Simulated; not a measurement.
# Cl8Ag2Na2, a composed functional: a self-consistent calculation at fixed positions

Program: an electronic-structure code (development build), plane waves with its own PAW datasets. The cell is a known structure type with other elements put in, then strained and with its atoms displaced. It was generated, and needn't be a real material.

## Input

Lengths are in Å, energies in eV and positions fractional. Keys for the starting density, mixing and convergence are left out.

```yaml
crystal:
  lattice:
    - [-0.037669, 6.705251, 0.066002]
    - [6.642724, -0.037669, -0.067886]
    - [3.367227, 3.270886, -6.419907]
  atoms:
    - { symbol: Cl, position: [0.808866, 0.310314, 0.73752] }
    - { symbol: Cl, position: [0.277308, 0.491955, 0.768863] }
    - { symbol: Cl, position: [0.46677, 0.935461, 0.752999] }
    - { symbol: Cl, position: [0.990534, 0.880844, 0.699041] }
    - { symbol: Cl, position: [0.730073, 0.567099, 0.219975] }
    - { symbol: Cl, position: [0.24067, 0.678826, 0.256768] }
    - { symbol: Cl, position: [0.058516, 0.179286, 0.273804] }
    - { symbol: Cl, position: [0.564773, 0.031568, 0.250041] }
    - { symbol: Ag, position: [0.493181, 0.035792, 0.004668] }
    - { symbol: Ag, position: [0.964268, 0.488773, 0.980222] }
    - { symbol: Na, position: [0.247493, 0.233368, 0.535636] }
    - { symbol: Na, position: [0.770093, 0.761151, 0.478543] }
kpoints:
  mp_grid: { grid: [3, 3, 3], shift: [0.0, 0.5, 0.0] }
magnetization:
  spin_polarized: false
scf:
  occupations: { method: fermi_dirac }
  lower_state_search: "off"
hamiltonian:
  pseudopotentials: { kind: paw }
  xc: { exchange: r2scan, correlation: pbe }
basis:
  ecutwfc: 500
```

## Result

- Free energy: -26862.5873 eV per cell, -2238.5489 eV per atom (its zero depends on the PAW datasets)
- Energy extrapolated to zero smearing: -26862.5640 eV per cell
- Valence electrons: 112
- k-points at the start of the run: 14
- Spin: not polarised

Electrons near each atom are the smooth valence density's integral over a sphere (radii in Å: Cl 1.28, Ag 1.40, Na 1.40). The spheres may overlap, only waves up to 11 Å⁻¹ are summed, and the values aren't ionic charges.

| Atom | Electrons |
|---|---|
| Cl 1 | 6.24 |
| Cl 2 | 6.40 |
| Cl 3 | 6.19 |
| Cl 4 | 6.18 |
| Cl 5 | 6.31 |
| Cl 6 | 6.19 |
| Cl 7 | 6.13 |
| Cl 8 | 6.31 |
| Ag 9 | 18.19 |
| Ag 10 | 18.26 |
| Na 11 | 8.30 |
| Na 12 | 8.18 |

Long-wave Fourier components of the smooth valence density, as its integral over the cell times exp(-iG·r), in electrons:

| h k l | d, Å | Re | Im |
|---|---|---|---|
| 0 0 1 | 6.417 | 16.4 | 2.10 |
| 1 0 0 | 5.990 | 1.71 | 1.91 |
| 0 1 1 | 5.947 | -0.98 | -6.11 |
| 1 0 1 | 5.895 | -1.21 | 7.00 |
| 0 1 0 | 5.851 | 3.07 | -3.00 |
| 1 -1 0 | 4.744 | -24.2 | -2.63 |
| 1 1 1 | 4.692 | -23.3 | -0.53 |
| 1 -1 -1 | 3.867 | -42.4 | -2.33 |
| 1 1 2 | 3.789 | -41.8 | -1.32 |
| 1 1 0 | 3.787 | -39.2 | -2.96 |
| 1 -1 1 | 3.765 | -42.6 | -6.98 |
| 1 0 -1 | 3.639 | -6.97 | -0.23 |
| 0 1 2 | 3.630 | -2.27 | -9.57 |
| 1 0 2 | 3.575 | -1.00 | 6.30 |

This state isn't known to be the ground state.
